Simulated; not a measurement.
# HfPt4, a composed functional: a self-consistent calculation at fixed positions

Program: an electronic-structure code (development build), plane waves with its own PAW datasets. The cell is a crystal's, with a point defect. It was generated, and needn't be a real material.

## Input

Lengths are in Å, energies in eV and positions fractional. Keys for the starting density, mixing and convergence are left out.

```yaml
crystal:
  lattice:
    - [-0.042547, 4.169255, 3.96539]
    - [3.985014, -0.055956, 3.978799]
    - [3.88097, 4.07862, 0.048088]
  atoms:
    - { symbol: Hf, position: [0.011523, 0.95544, 0.025589] }
    - { symbol: Pt, position: [0.638864, 0.643304, 0.56844] }
    - { symbol: Pt, position: [0.080535, 0.720878, 0.566863] }
    - { symbol: Pt, position: [0.623303, 0.662266, 0.115386] }
    - { symbol: Pt, position: [0.653765, 0.096076, 0.594839] }
kpoints:
  mp_grid: { grid: [4, 4, 4], shift: [0.0, 0.0, 0.0] }
magnetization:
  spin_polarized: false
scf:
  occupations: { method: fermi_dirac }
  lower_state_search: "off"
hamiltonian:
  pseudopotentials: { kind: paw }
  xc: { exchange: b88, correlation: pbe }
basis:
  ecutwfc: 420
```

## Result

- Free energy: -66008.9226 eV per cell, -13201.7845 eV per atom (its zero depends on the PAW datasets)
- Energy extrapolated to zero smearing: -66008.8354 eV per cell
- Valence electrons: 98
- k-points at the start of the run: 36
- Spin: not polarised

Electrons near each atom are the smooth valence density's integral over a sphere (radii in Å: Hf 1.40, Pt 1.40). The spheres may overlap, only waves up to 11 Å⁻¹ are summed, and the values aren't ionic charges.

| Atom | Electrons |
|---|---|
| Hf 1 | 23.47 |
| Pt 2 | 16.85 |
| Pt 3 | 17.00 |
| Pt 4 | 16.84 |
| Pt 5 | 16.97 |

Long-wave Fourier components of the smooth valence density, as its integral over the cell times exp(-iG·r), in electrons:

| h k l | d, Å | Re | Im |
|---|---|---|---|
| 0 1 0 | 4.702 | 13.2 | 35.6 |
| 1 0 0 | 4.678 | 6.04 | 24.5 |
| 1 1 1 | 4.618 | 0.23 | -18.2 |
| 0 0 1 | 4.543 | -6.36 | 6.76 |
| 1 0 1 | 4.150 | 14.3 | -7.03 |
| 0 1 1 | 3.952 | 17.2 | 1.99 |
| 1 1 0 | 3.948 | 18.0 | 4.05 |
| 1 -1 0 | 2.915 | 20.0 | -7.44 |
| 2 1 1 | 2.873 | 17.1 | -5.92 |
| 0 1 -1 | 2.847 | 9.82 | -2.89 |
| 1 2 1 | 2.815 | 14.0 | -8.09 |
| 1 1 2 | 2.811 | 16.0 | 1.95 |
| 1 0 -1 | 2.771 | 14.5 | -5.07 |
| 2 0 1 | 2.507 | 19.8 | 10.0 |

This state isn't known to be the ground state.
